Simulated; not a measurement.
# Br6SCu2, a composed functional: a self-consistent calculation at fixed positions

Program: an electronic-structure code (development build), plane waves with its own PAW datasets. The cell is a known structure type with other elements put in, then strained and with its atoms displaced. It was generated, and needn't be a real material.

## Input

Lengths are in Å, energies in eV and positions fractional. Keys for the starting density, mixing and convergence are left out.

```yaml
crystal:
  lattice:
    - [-0.045672, 4.940745, 4.90675]
    - [4.812655, -0.024671, 4.885749]
    - [4.844733, 4.951822, -0.056749]
  atoms:
    - { symbol: Br, position: [0.777553, 0.205997, 0.204934] }
    - { symbol: Br, position: [0.214898, 0.788249, 0.204642] }
    - { symbol: Br, position: [0.207799, 0.801233, 0.745871] }
    - { symbol: Br, position: [0.809688, 0.222705, 0.742224] }
    - { symbol: Br, position: [0.263185, 0.249879, 0.721942] }
    - { symbol: Br, position: [0.751602, 0.720307, 0.266947] }
    - { symbol: S, position: [0.001877, 0.041256, 0.957105] }
    - { symbol: Cu, position: [0.260296, 0.251704, 0.262153] }
    - { symbol: Cu, position: [0.706924, 0.757746, 0.778019] }
kpoints:
  mp_grid: { grid: [3, 3, 3], shift: [0.5, 0.0, 0.0] }
magnetization:
  spin_polarized: true
scf:
  occupations: { method: gaussian, width: 0.041 }
hamiltonian:
  pseudopotentials: { kind: paw }
  xc: { exchange: r2scan, correlation: pbesol }
basis:
  ecutwfc: 500
```

## Result

- Free energy: -30967.3584 eV per cell, -3440.8176 eV per atom (its zero depends on the PAW datasets)
- Energy extrapolated to zero smearing: -30967.3584 eV per cell
- Valence electrons: 86
- k-points at the start of the run: 14
- Spin: collinear, with every site's spin moment under 0.01 μB

Electrons near each atom are the smooth valence density's integral over a sphere (radii in Å: Br 1.40, S 1.32, Cu 1.40). The spheres may overlap, only waves up to 11 Å⁻¹ are summed, and the values aren't ionic charges.

| Atom | Electrons |
|---|---|
| Br 1 | 6.43 |
| Br 2 | 6.22 |
| Br 3 | 6.30 |
| Br 4 | 6.44 |
| Br 5 | 6.12 |
| Br 6 | 6.01 |
| S 7 | 6.17 |
| Cu 8 | 17.69 |
| Cu 9 | 17.69 |

Long-wave Fourier components of the smooth valence density, as its integral over the cell times exp(-iG·r), in electrons:

| h k l | d, Å | Re | Im |
|---|---|---|---|
| 0 0 1 | 5.709 | 7.23 | 1.19 |
| 1 0 0 | 5.693 | 3.94 | -0.83 |
| 0 1 0 | 5.659 | 9.44 | -1.06 |
| 1 1 1 | 5.622 | 12.5 | 0.47 |
| 1 0 1 | 4.958 | -18.8 | 2.91 |
| 1 1 0 | 4.924 | -19.3 | -4.99 |
| 0 1 1 | 4.851 | -18.3 | 6.68 |
| 0 1 -1 | 3.507 | 26.4 | 1.15 |
| 1 0 -1 | 3.484 | 25.0 | 5.69 |
| 2 1 1 | 3.481 | 26.0 | 2.95 |
| 1 -1 0 | 3.473 | 27.3 | 3.54 |
| 1 1 2 | 3.463 | 27.0 | -7.63 |
| 1 2 1 | 3.429 | 27.2 | -5.36 |
| 1 0 2 | 2.990 | 0.13 | 0.18 |

This state isn't known to be the ground state.
